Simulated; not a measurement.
# S4GeP, a composed functional: a self-consistent calculation at fixed positions

Program: an electronic-structure code (development build), plane waves with its own PAW datasets. The cell is a known structure type with other elements put in, at an estimated volume, with no exact symmetry. It was generated, and needn't be a real material.

## Input

Lengths are in Å, energies in eV and positions fractional. Keys for the starting density, mixing and convergence are left out.

```yaml
crystal:
  lattice:
    - [0.10108082, 5.66444162, -0.01226626]
    - [5.43570324, 0.10108082, 0.00063015]
    - [2.7678845, 2.89264157, -4.60189902]
  atoms:
    - { symbol: S, position: [0.365032, 0.431633, 0.740185] }
    - { symbol: S, position: [0.570485, 0.106601, 0.261412] }
    - { symbol: S, position: [0.894416, 0.824266, 0.739365] }
    - { symbol: S, position: [0.179555, 0.642191, 0.248449] }
    - { symbol: Ge, position: [0.985325, 0.996518, 0.00598] }
    - { symbol: P, position: [0.252385, 0.754023, 0.490324] }
kpoints:
  mp_grid: { grid: [4, 4, 4], shift: [0.5, 0.0, 0.5] }
magnetization:
  spin_polarized: false
scf:
  occupations: { method: fermi_dirac }
  lower_state_search: "off"
hamiltonian:
  pseudopotentials: { kind: paw }
  xc: { exchange: { slater: 0.32, pbe: 0.68 }, correlation: lda }
basis:
  ecutwfc: 420
```

## Result

- Free energy: -8663.4589 eV per cell, -1443.9098 eV per atom (its zero depends on the PAW datasets)
- Energy extrapolated to zero smearing: -8663.4116 eV per cell
- Valence electrons: 43
- k-points at the start of the run: 32
- Spin: not polarised

Electrons near each atom are the smooth valence density's integral over a sphere (radii in Å: S 1.32, Ge 1.40, P 1.39). The spheres may overlap, only waves up to 11 Å⁻¹ are summed, and the values aren't ionic charges.

| Atom | Electrons |
|---|---|
| S 1 | 5.40 |
| S 2 | 5.44 |
| S 3 | 5.45 |
| S 4 | 5.44 |
| Ge 5 | 12.82 |
| P 6 | 5.66 |

Long-wave Fourier components of the smooth valence density, as its integral over the cell times exp(-iG·r), in electrons:

| h k l | d, Å | Re | Im |
|---|---|---|---|
| 1 0 1 | 4.830 | 10.2 | 6.23 |
| 1 0 0 | 4.811 | 10.0 | -4.73 |
| 0 1 0 | 4.678 | 10.3 | 6.03 |
| 0 1 1 | 4.676 | 10.1 | -5.79 |
| 0 0 1 | 4.596 | 7.55 | -0.57 |
| 1 1 1 | 3.993 | 7.88 | 0.47 |
| 1 -1 0 | 3.851 | 7.76 | 0.69 |
| 1 1 2 | 3.019 | 11.5 | -9.57 |
| 1 1 0 | 3.010 | 11.5 | 10.9 |
| 1 -1 1 | 2.956 | 11.1 | 10.1 |
| 1 -1 -1 | 2.947 | 10.8 | -8.60 |
| 2 0 1 | 2.831 | 2.26 | 1.50 |
| 0 2 1 | 2.716 | 2.83 | 0.07 |
| 1 0 2 | 2.700 | 9.67 | 0.06 |

This state isn't known to be the ground state.
